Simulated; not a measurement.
# Ir2B4ZnFe2Y, r2SCAN: a self-consistent calculation at fixed positions

Program: an electronic-structure code (development build), plane waves with its own PAW datasets. The cell is a stack of two films. It was generated, and needn't be a real material.

## Input

Lengths are in Å, energies in eV and positions fractional. Keys for the starting density, mixing and convergence are left out.

```yaml
crystal:
  lattice:
    - [3.274788, -0.018252, 0.017973]
    - [0.018252, -3.328082, 0.003582]
    - [0.063901, -0.012735, 11.836829]
  atoms:
    - { symbol: Ir, position: [0.502294, 0.927785, 0.408336] }
    - { symbol: Ir, position: [0.438999, 0.892457, 0.169056] }
    - { symbol: B, position: [0.011091, 0.91271, 0.049953] }
    - { symbol: B, position: [0.398944, 0.353931, 0.077015] }
    - { symbol: Zn, position: [0.923144, 0.389798, 0.282171] }
    - { symbol: Fe, position: [0.916029, 0.761034, 0.650881] }
    - { symbol: Fe, position: [0.428496, 0.238346, 0.659021] }
    - { symbol: "Y", position: [0.905595, 0.219421, 0.894422] }
    - { symbol: B, position: [0.831614, 0.225255, 0.545895] }
    - { symbol: B, position: [0.36115, 0.672471, 0.766875] }
kpoints:
  mp_grid: { grid: [6, 5, 2], shift: [0.5, 0.5, 0.5] }
magnetization:
  spin_polarized: false
scf:
  occupations: { method: fermi_dirac }
  lower_state_search: "off"
hamiltonian:
  pseudopotentials: { kind: paw }
  xc: r2scan
basis:
  ecutwfc: 500
```

## Result

- Free energy: -40675.7446 eV per cell, -4067.5745 eV per atom (its zero depends on the PAW datasets)
- Energy extrapolated to zero smearing: -40675.6138 eV per cell
- Valence electrons: 101
- k-points at the start of the run: 30
- Spin: not polarised

Electrons near each atom are the smooth valence density's integral over a sphere (radii in Å: Ir 1.40, B 1.15, Zn 1.40, Fe 1.40, Y 1.40). The spheres may overlap, only waves up to 11 Å⁻¹ are summed, and the values aren't ionic charges.

| Atom | Electrons |
|---|---|
| Ir 1 | 15.75 |
| Ir 2 | 16.61 |
| B 3 | 3.07 |
| B 4 | 3.20 |
| Zn 5 | 11.45 |
| Fe 6 | 16.45 |
| Fe 7 | 16.61 |
| Y 8 | 9.17 |
| B 9 | 2.97 |
| B 10 | 2.96 |

Long-wave Fourier components of the smooth valence density, as its integral over the cell times exp(-iG·r), in electrons:

| h k l | d, Å | Re | Im |
|---|---|---|---|
| 0 0 1 | 11.836 | -14.7 | -0.98 |
| 0 0 2 | 5.918 | -17.2 | -17.5 |
| 0 0 3 | 3.945 | 17.3 | 4.33 |
| 0 1 0 | 3.328 | 14.3 | -0.39 |
| 1 0 0 | 3.275 | -8.45 | 3.43 |
| 0 1 1 | 3.205 | 2.80 | -7.56 |
| 0 1 -1 | 3.202 | -7.87 | 1.35 |
| 1 0 1 | 3.165 | 4.18 | 4.80 |
| 1 0 -1 | 3.147 | 7.05 | -11.5 |
| 0 0 4 | 2.959 | -24.5 | 23.6 |
| 0 1 2 | 2.903 | 13.6 | -0.72 |
| 0 1 -2 | 2.898 | -0.79 | 2.96 |
| 1 0 2 | 2.878 | -8.35 | 6.12 |
| 1 0 -2 | 2.852 | 4.30 | -4.68 |

This state isn't known to be the ground state.
